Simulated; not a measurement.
# Y2Sr2Ni4O10, PBE +U: a self-consistent calculation at fixed positions

Program: an electronic-structure code (development build), plane waves with its own PAW datasets. The cell is a known structure type with other elements put in, at an estimated volume. It was generated, and needn't be a real material.

## Input

Lengths are in Å, energies in eV and positions fractional. Keys for the starting density, mixing and convergence are left out.

```yaml
crystal:
  lattice:
    - [7.74794214, 0.0, 0.0]
    - [0.0, 3.85441055, 0.0]
    - [0.0, 0.0, 7.45108684]
  atoms:
    - { symbol: "Y", position: [0.0, 0.0, 0.5] }
    - { symbol: "Y", position: [0.5, 0.0, 0.5] }
    - { symbol: Sr, position: [0.0, 0.0, 0.0] }
    - { symbol: Sr, position: [0.5, 0.0, 0.0] }
    - { symbol: Ni, position: [0.25, 0.5, 0.26399] }
    - { symbol: Ni, position: [0.75, 0.5, 0.26399] }
    - { symbol: Ni, position: [0.25, 0.5, 0.73601] }
    - { symbol: Ni, position: [0.75, 0.5, 0.73601] }
    - { symbol: O, position: [0.25, 0.5, 0.0] }
    - { symbol: O, position: [0.75, 0.5, 0.0] }
    - { symbol: O, position: [0.25, 0.0, 0.3137] }
    - { symbol: O, position: [0.75, 0.0, 0.3137] }
    - { symbol: O, position: [0.25, 0.0, 0.6863] }
    - { symbol: O, position: [0.75, 0.0, 0.6863] }
    - { symbol: O, position: [0.0, 0.5, 0.3127] }
    - { symbol: O, position: [0.5, 0.5, 0.3127] }
    - { symbol: O, position: [0.0, 0.5, 0.6873] }
    - { symbol: O, position: [0.5, 0.5, 0.6873] }
kpoints:
  mp_grid: { grid: [3, 5, 3], shift: [0.5, 0.0, 0.5] }
magnetization:
  spin_polarized: true
scf:
  occupations: { method: fermi_dirac }
hamiltonian:
  pseudopotentials: { kind: paw }
  xc: pbe
  hubbard:
    projectors: all-electron-ortho-atomic
    sites: [{ species: Ni, l: d, u_eff: 1.42 }]
basis:
  ecutwfc: 420
```

## Result

- Free energy: -43827.8764 eV per cell, -2434.8820 eV per atom (its zero depends on the PAW datasets)
- Energy extrapolated to zero smearing: -43827.8470 eV per cell
- Valence electrons: 174
- k-points at the start of the run: 23 (the crystal's symmetry wasn't imposed)
- Spin: collinear
- Total spin moment of the cell: about 0.0 μB

Electrons near each atom are the smooth valence density's integral over a sphere (radii in Å: Y 1.40, Sr 1.40, Ni 1.38, O 0.95). The spheres may overlap, only waves up to 11 Å⁻¹ are summed, and the values aren't ionic charges. The spin moments are the program's own, from other spheres that don't overlap.

| Atom | Electrons | Spin moment, μB |
|---|---|---|
| Y 1 | 8.97 | 0.00 |
| Y 2 | 8.97 | 0.00 |
| Sr 3 | 7.94 | 0.00 |
| Sr 4 | 7.94 | 0.00 |
| Ni 5 | 18.08 | 1.04 |
| Ni 6 | 18.08 | 1.04 |
| Ni 7 | 18.08 | -1.04 |
| Ni 8 | 18.08 | -1.04 |
| O 9 | 5.64 | 0.00 |
| O 10 | 5.64 | 0.00 |
| O 11 | 5.68 | 0.02 |
| O 12 | 5.68 | 0.02 |
| O 13 | 5.68 | -0.02 |
| O 14 | 5.68 | -0.02 |
| O 15 | 5.68 | 0.03 |
| O 16 | 5.68 | 0.03 |
| O 17 | 5.68 | -0.03 |
| O 18 | 5.68 | -0.03 |

Long-wave Fourier components of the smooth valence density, as its integral over the cell times exp(-iG·r), in electrons:

| h k l | d, Å | Re | Im |
|---|---|---|---|
| 0 0 1 | 7.451 | -14.1 | 0.00 |
| 2 0 0 | 3.874 | -44.3 | 0.00 |
| 0 1 0 | 3.854 | -44.3 | 0.00 |
| 0 0 2 | 3.725 | -51.4 | 0.00 |
| 2 0 1 | 3.437 | -6.22 | 0.00 |
| 2 0 -1 | 3.437 | -6.22 | 0.00 |
| 0 1 1 | 3.424 | -6.43 | 0.00 |
| 0 1 -1 | 3.424 | -6.43 | 0.00 |
| 2 1 0 | 2.732 | 43.6 | 0.00 |
| 2 -1 0 | 2.732 | 43.6 | 0.00 |
| 2 0 2 | 2.685 | 58.9 | 0.00 |
| 2 0 -2 | 2.685 | 58.9 | 0.00 |
| 0 1 2 | 2.679 | 59.1 | 0.00 |
| 0 1 -2 | 2.679 | 59.1 | 0.00 |

This state isn't known to be the ground state.
